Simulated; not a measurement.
# PrO3Ba, PBE +U: a self-consistent calculation at fixed positions

Program: an electronic-structure code (development build), plane waves with its own PAW datasets. The cell is a known structure type with other elements put in, at an estimated volume. It was generated, and needn't be a real material.

## Input

Lengths are in Å, energies in eV and positions fractional. Keys for the starting density, mixing and convergence are left out.

```yaml
crystal:
  lattice:
    - [4.52643196, 0.0, 0.0]
    - [0.0, 4.52643196, 0.0]
    - [0.0, 0.0, 4.52643196]
  atoms:
    - { symbol: Pr, position: [0.0, 0.0, 0.0], spin: 1.0 }
    - { symbol: O, position: [0.5, 0.0, 0.0] }
    - { symbol: O, position: [0.0, 0.5, 0.0] }
    - { symbol: O, position: [0.0, 0.0, 0.5] }
    - { symbol: Ba, position: [0.5, 0.5, 0.5] }
kpoints:
  mp_grid: { grid: [4, 4, 4], shift: [0.0, 0.0, 0.0] }
magnetization:
  spin_polarized: true
scf:
  occupations: { method: fermi_dirac, width: 0.0729 }
hamiltonian:
  pseudopotentials: { kind: paw }
  xc: pbe
  hubbard:
    projectors: all-electron-ortho-atomic
    sites: [{ species: Pr, l: f, u_eff: 5.46 }]
basis:
  ecutwfc: 420
```

## Result

- Free energy: -14591.8177 eV per cell, -2918.3635 eV per atom (its zero depends on the PAW datasets)
- Energy extrapolated to zero smearing: -14591.8177 eV per cell
- Valence electrons: 41
- k-points at the start of the run: 10
- Spin: collinear
- Total spin moment of the cell: about 1.0 μB

Electrons near each atom are the smooth valence density's integral over a sphere (radii in Å: Pr 1.40, O 0.95, Ba 1.40). The spheres may overlap, only waves up to 11 Å⁻¹ are summed, and the values aren't ionic charges. The spin moments are the program's own, from other spheres that don't overlap.

| Atom | Electrons | Spin moment, μB |
|---|---|---|
| Pr 1 | 10.54 | 1.09 |
| O 2 | 5.62 | -0.06 |
| O 3 | 5.62 | -0.06 |
| O 4 | 5.62 | -0.06 |
| Ba 5 | 7.28 | 0.00 |

Eigenvalues of the Hubbard occupation matrices (spin up; spin down):

- Pr 1 4f: 0.03 0.03 0.03 0.14 0.14 0.14 1.00; 0.00 0.02 0.02 0.02 0.08 0.08 0.08

Long-wave Fourier components of the smooth valence density, as the integral over the cell of the density times exp(-iG·r), in electrons:

| h k l | d, Å | Re | Im |
|---|---|---|---|
| 0 0 1 | 4.526 | 8.08 | 0.00 |
| 0 1 0 | 4.526 | 8.08 | 0.00 |
| 1 0 0 | 4.526 | 8.08 | 0.00 |
| 0 1 1 | 3.201 | 5.05 | 0.00 |
| 0 1 -1 | 3.201 | 5.05 | 0.00 |
| 1 0 1 | 3.201 | 5.05 | 0.00 |
| 1 0 -1 | 3.201 | 5.05 | 0.00 |
| 1 1 0 | 3.201 | 5.05 | 0.00 |
| 1 -1 0 | 3.201 | 5.05 | 0.00 |
| 1 1 1 | 2.613 | -10.5 | 0.00 |
| 1 1 -1 | 2.613 | -10.5 | 0.00 |
| 1 -1 1 | 2.613 | -10.5 | 0.00 |
| 1 -1 -1 | 2.613 | -10.5 | 0.00 |
| 0 0 2 | 2.263 | 15.5 | 0.00 |

This state isn't known to be the ground state. An open f shell has many self-consistent states, and a run often ends in a higher one.
